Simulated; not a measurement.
# V2Cl4, r2SCAN +U: a self-consistent calculation at fixed positions

Program: an electronic-structure code (development build), plane waves with its own PAW datasets. The cell is a known structure type with other elements put in, at an estimated volume. It was generated, and needn't be a real material.

## Input

Lengths are in Å, energies in eV and positions fractional. Keys for the starting density, mixing and convergence are left out.

```yaml
crystal:
  lattice:
    - [6.00991625, 0.0, 0.0]
    - [0.0, 6.00991625, 0.0]
    - [0.0, 0.0, 3.95062852]
  atoms:
    - { symbol: V, position: [0.0, 0.0, 0.0], spin: -2.65 }
    - { symbol: V, position: [0.5, 0.5, 0.5], spin: -2.65 }
    - { symbol: Cl, position: [0.304, 0.304, 0.0] }
    - { symbol: Cl, position: [0.696, 0.696, 0.0] }
    - { symbol: Cl, position: [0.804, 0.196, 0.5] }
    - { symbol: Cl, position: [0.196, 0.804, 0.5] }
kpoints:
  mp_grid: { grid: [3, 3, 5], shift: [0.0, 0.0, 0.0] }
magnetization:
  spin_polarized: true
scf:
  occupations: { method: fermi_dirac, width: 0.0305 }
  lower_state_search: "off"
hamiltonian:
  pseudopotentials: { kind: paw }
  xc: r2scan
  hubbard:
    projectors: all-electron-ortho-atomic
    sites: [{ species: V, l: d, u_eff: 2.99 }]
basis:
  ecutwfc: 500
```

## Result

- Free energy: -10176.4195 eV per cell, -1696.0699 eV per atom (its zero depends on the PAW datasets)
- Valence electrons: 54
- Spin: collinear
- Total spin moment of the cell: about -6.0 μB

Electrons near each atom are the smooth valence density's integral over a sphere (radii in Å: V 1.40, Cl 1.28). The spheres may overlap, only waves up to 11 Å⁻¹ are summed, and the values aren't ionic charges. The spin moments are the program's own, from other spheres that don't overlap.

| Atom | Electrons | Spin moment, μB |
|---|---|---|
| V 1 | 11.65 | -2.61 |
| V 2 | 11.65 | -2.61 |
| Cl 3 | 6.28 | 0.01 |
| Cl 4 | 6.28 | 0.01 |
| Cl 5 | 6.28 | 0.01 |
| Cl 6 | 6.28 | 0.01 |

Long-wave Fourier components of the smooth valence density, as the integral over the cell of the density times exp(-iG·r), in electrons:

| h k l | d, Å | Re | Im |
|---|---|---|---|
| 1 1 0 | 4.250 | 22.0 | 0.00 |
| 1 -1 0 | 4.250 | 22.0 | 0.00 |
| 0 1 1 | 3.301 | 12.3 | 0.00 |
| 0 1 -1 | 3.301 | 12.3 | 0.00 |
| 1 0 1 | 3.301 | 12.3 | 0.00 |
| 1 0 -1 | 3.301 | 12.3 | 0.00 |
| 0 2 0 | 3.005 | 5.76 | 0.00 |
| 2 0 0 | 3.005 | 5.76 | 0.00 |
| 1 1 1 | 2.893 | -11.9 | 0.00 |
| 1 1 -1 | 2.893 | -11.9 | 0.00 |
| 1 -1 1 | 2.893 | 11.9 | 0.00 |
| 1 -1 -1 | 2.893 | 11.9 | 0.00 |
| 1 2 0 | 2.688 | 7.01 | 0.00 |
| 1 -2 0 | 2.688 | -7.01 | 0.00 |

This state isn't known to be the ground state.
